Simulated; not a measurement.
# PtPd7Cu2, r2SCAN: a self-consistent calculation at fixed positions

Program: an electronic-structure code (development build), plane waves with its own PAW datasets. The cell is a stack of two films. It was generated, and needn't be a real material.

## Input

Lengths are in Å, energies in eV and positions fractional. Keys for the starting density, mixing and convergence are left out.

```yaml
crystal:
  lattice:
    - [3.434973, -0.001839, 0.040609]
    - [0.001839, -3.282489, -0.03555]
    - [0.150599, 0.131836, 11.742535]
  atoms:
    - { symbol: Pt, position: [0.557737, 0.074355, 0.139998] }
    - { symbol: Pd, position: [0.105969, 0.563667, 0.053287] }
    - { symbol: Cu, position: [0.587776, 0.932859, 0.507093] }
    - { symbol: Cu, position: [0.513977, 0.921995, 0.879454] }
    - { symbol: Pd, position: [0.543398, 0.400989, 0.327442] }
    - { symbol: Pd, position: [0.511733, 0.449587, 0.695324] }
    - { symbol: Pd, position: [0.050474, 0.440285, 0.511231] }
    - { symbol: Pd, position: [0.034479, 0.473249, 0.870423] }
    - { symbol: Pd, position: [0.026963, 0.924864, 0.32078] }
    - { symbol: Pd, position: [0.992429, 0.944346, 0.688645] }
kpoints:
  mp_grid: { grid: [5, 6, 2], shift: [0.5, 0.5, 0.5] }
magnetization:
  spin_polarized: false
scf:
  occupations: { method: gaussian, width: 0.0307 }
  lower_state_search: "off"
hamiltonian:
  pseudopotentials: { kind: paw }
  xc: r2scan
basis:
  ecutwfc: 500
```

## Result

- Free energy: -74692.8456 eV per cell, -7469.2846 eV per atom (its zero depends on the PAW datasets)
- Energy extrapolated to zero smearing: -74692.8424 eV per cell
- Valence electrons: 182
- k-points at the start of the run: 30
- Spin: not polarised

Electrons near each atom are the smooth valence density's integral over a sphere (radii in Å: Pt 1.40, Pd 1.40, Cu 1.40). The spheres may overlap, only waves up to 11 Å⁻¹ are summed, and the values aren't ionic charges.

| Atom | Electrons |
|---|---|
| Pt 1 | 17.15 |
| Pd 2 | 17.70 |
| Cu 3 | 19.22 |
| Cu 4 | 19.07 |
| Pd 5 | 18.01 |
| Pd 6 | 17.98 |
| Pd 7 | 17.76 |
| Pd 8 | 18.02 |
| Pd 9 | 17.88 |
| Pd 10 | 18.00 |

Long-wave Fourier components of the smooth valence density, as its integral over the cell times exp(-iG·r), in electrons:

| h k l | d, Å | Re | Im |
|---|---|---|---|
| 0 0 1 | 11.738 | -11.1 | 9.84 |
| 0 0 2 | 5.869 | 0.19 | 8.72 |
| 0 0 3 | 3.913 | -3.08 | 0.33 |
| 1 0 0 | 3.434 | -4.75 | 1.92 |
| 1 0 1 | 3.318 | 1.80 | -7.40 |
| 0 1 0 | 3.282 | 3.20 | 5.03 |
| 1 0 -1 | 3.274 | -0.79 | -14.0 |
| 0 1 -1 | 3.179 | 1.83 | 9.26 |
| 0 1 1 | 3.143 | -12.7 | -1.45 |
| 1 0 2 | 2.996 | 6.50 | -4.10 |
| 0 0 4 | 2.934 | -11.8 | -11.9 |
| 1 0 -2 | 2.933 | 5.15 | -3.06 |
| 0 1 -2 | 2.892 | -1.51 | 8.24 |
| 0 1 2 | 2.838 | -11.1 | 5.74 |

This state isn't known to be the ground state.
